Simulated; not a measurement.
# Ge4Th2Ru4, a composed functional: a self-consistent calculation at fixed positions

Program: an electronic-structure code (development build), plane waves with its own PAW datasets. The cell is strained, with displaced atoms. It was generated, and needn't be a real material.

## Input

Lengths are in Å, energies in eV and positions fractional. Keys for the starting density, mixing and convergence are left out.

```yaml
crystal:
  lattice:
    - [-2.272327, 2.200322, 5.187348]
    - [4.35228, 0.004329, -0.084363]
    - [2.280985, 6.535036, -5.155359]
  atoms:
    - { symbol: Ge, position: [0.065883, 0.38206, 0.316637] }
    - { symbol: Ge, position: [0.561919, 0.379236, 0.812506] }
    - { symbol: Ge, position: [0.436916, 0.623679, 0.192859] }
    - { symbol: Ge, position: [0.947665, 0.630874, 0.686901] }
    - { symbol: Th, position: [0.002252, 0.005209, 0.001461] }
    - { symbol: Th, position: [0.499233, 0.005263, 0.499924] }
    - { symbol: Ru, position: [0.120329, 0.250362, 0.62301] }
    - { symbol: Ru, position: [0.617161, 0.262597, 0.114962] }
    - { symbol: Ru, position: [0.376716, 0.755959, 0.871508] }
    - { symbol: Ru, position: [0.873582, 0.726306, 0.381531] }
kpoints:
  mp_grid: { grid: [4, 5, 3], shift: [0.0, 0.0, 0.0] }
magnetization:
  spin_polarized: false
scf:
  occupations: { method: fermi_dirac }
  lower_state_search: "off"
hamiltonian:
  pseudopotentials: { kind: paw }
  xc: { exchange: { pbe: 0.57, slater: 0.43 }, correlation: pbesol }
basis:
  ecutwfc: 420
```

## Result

- Free energy: -66369.8376 eV per cell, -6636.9838 eV per atom (its zero depends on the PAW datasets)
- Energy extrapolated to zero smearing: -66369.7408 eV per cell
- Valence electrons: 144
- k-points at the start of the run: 31
- Spin: not polarised

Electrons near each atom are the smooth valence density's integral over a sphere (radii in Å: Ge 1.40, Th 1.40, Ru 1.40). The spheres may overlap, only waves up to 11 Å⁻¹ are summed, and the values aren't ionic charges.

| Atom | Electrons |
|---|---|
| Ge 1 | 13.28 |
| Ge 2 | 13.33 |
| Ge 3 | 13.26 |
| Ge 4 | 13.36 |
| Th 5 | 8.42 |
| Th 6 | 8.44 |
| Ru 7 | 15.20 |
| Ru 8 | 15.15 |
| Ru 9 | 15.17 |
| Ru 10 | 15.19 |

Long-wave Fourier components of the smooth valence density, as the integral over the cell of the density times exp(-iG·r), in electrons:

| h k l | d, Å | Re | Im |
|---|---|---|---|
| 0 0 1 | 8.017 | -0.92 | 1.08 |
| 1 0 0 | 5.407 | -0.21 | -1.22 |
| 1 0 -1 | 5.134 | -38.3 | -0.24 |
| 1 -1 -1 | 4.062 | -16.5 | -0.23 |
| 1 0 1 | 4.030 | -21.0 | 0.85 |
| 0 0 2 | 4.008 | -17.1 | 0.83 |
| 0 1 0 | 3.951 | -22.0 | 0.28 |
| 1 -1 0 | 3.849 | -0.75 | -2.03 |
| 0 1 1 | 3.807 | 1.12 | 1.43 |
| 1 0 -2 | 3.707 | 1.23 | 3.04 |
| 1 -1 -2 | 3.433 | 0.21 | -0.20 |
| 0 1 -1 | 3.329 | 1.32 | -3.28 |
| 0 1 2 | 3.086 | 7.51 | -3.86 |
| 1 -1 1 | 3.079 | 7.90 | -1.18 |

This state isn't known to be the ground state.
